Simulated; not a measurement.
# Co2CaSe2, ωPBEh: a self-consistent calculation at fixed positions

Program: an electronic-structure code (development build), plane waves with its own PAW datasets. The cell is a known structure type with other elements put in, at an estimated volume. It was generated, and needn't be a real material.

## Input

Lengths are in Å, energies in eV and positions fractional. Keys for the starting density, mixing and convergence are left out.

```yaml
crystal:
  lattice:
    - [1.9916, 3.449552, 0.0]
    - [-1.9916, 3.449552, 0.0]
    - [0.0, 0.0, 6.594521]
  atoms:
    - { symbol: Co, position: [0.3333, 0.3334, 0.37649], spin: 3.0 }
    - { symbol: Co, position: [0.6667, 0.6666, 0.62351], spin: -3.0 }
    - { symbol: Ca, position: [0.0, 0.0, 0.0], spin: 0.0 }
    - { symbol: Se, position: [0.3333, 0.3334, 0.7463], spin: 0.0 }
    - { symbol: Se, position: [0.6667, 0.6666, 0.2537], spin: 0.0 }
kpoints:
  mp_grid: { grid: [5, 5, 3], shift: [0, 0, 0] }
magnetization:
  spin_polarized: true
scf:
  occupations: { method: fermi_dirac }
hamiltonian:
  pseudopotentials: { kind: paw }
  xc: wpbeh
basis:
  ecutwfc: 420
```

## Result

- Free energy: -23013.0362 eV per cell, -4602.6072 eV per atom (its zero depends on the PAW datasets)
- Energy extrapolated to zero smearing: -23013.0362 eV per cell
- Valence electrons: 76
- k-points at the start of the run: 24
- Spin: collinear
- Total spin moment of the cell: about 0.0 μB

Electrons near each atom are the smooth valence density's integral over a sphere (radii in Å: Co 1.39, Ca 1.40, Se 1.40). The spheres may overlap, only waves up to 11 Å⁻¹ are summed, and the values aren't ionic charges. The spin moments are the program's own, from other spheres that don't overlap.

| Atom | Electrons | Spin moment, μB |
|---|---|---|
| Co 1 | 16.55 | 1.83 |
| Co 2 | 16.55 | -1.83 |
| Ca 3 | 8.53 | 0.00 |
| Se 4 | 15.35 | -0.01 |
| Se 5 | 15.35 | 0.01 |

Long-wave Fourier components of the smooth valence density, as its integral over the cell times exp(-iG·r), in electrons:

| h k l | d, Å | Re | Im |
|---|---|---|---|
| 0 0 1 | 6.595 | -14.7 | 0.00 |
| 0 1 0 | 3.450 | -19.1 | 0.00 |
| 1 1 0 | 3.450 | -19.1 | 0.00 |
| 1 0 0 | 3.450 | -19.1 | 0.00 |
| 0 0 2 | 3.297 | -16.7 | 0.00 |
| 0 1 1 | 3.057 | 18.6 | 0.00 |
| 0 1 -1 | 3.057 | 11.3 | 0.00 |
| 1 1 1 | 3.057 | 11.3 | 0.00 |
| 1 1 -1 | 3.057 | 18.6 | 0.00 |
| 1 0 1 | 3.057 | 18.6 | 0.00 |
| 1 0 -1 | 3.057 | 11.3 | 0.00 |
| 0 1 2 | 2.384 | 31.8 | 0.00 |
| 0 1 -2 | 2.384 | -4.92 | 0.00 |
| 1 0 2 | 2.384 | 31.8 | 0.00 |

This state isn't known to be the ground state.
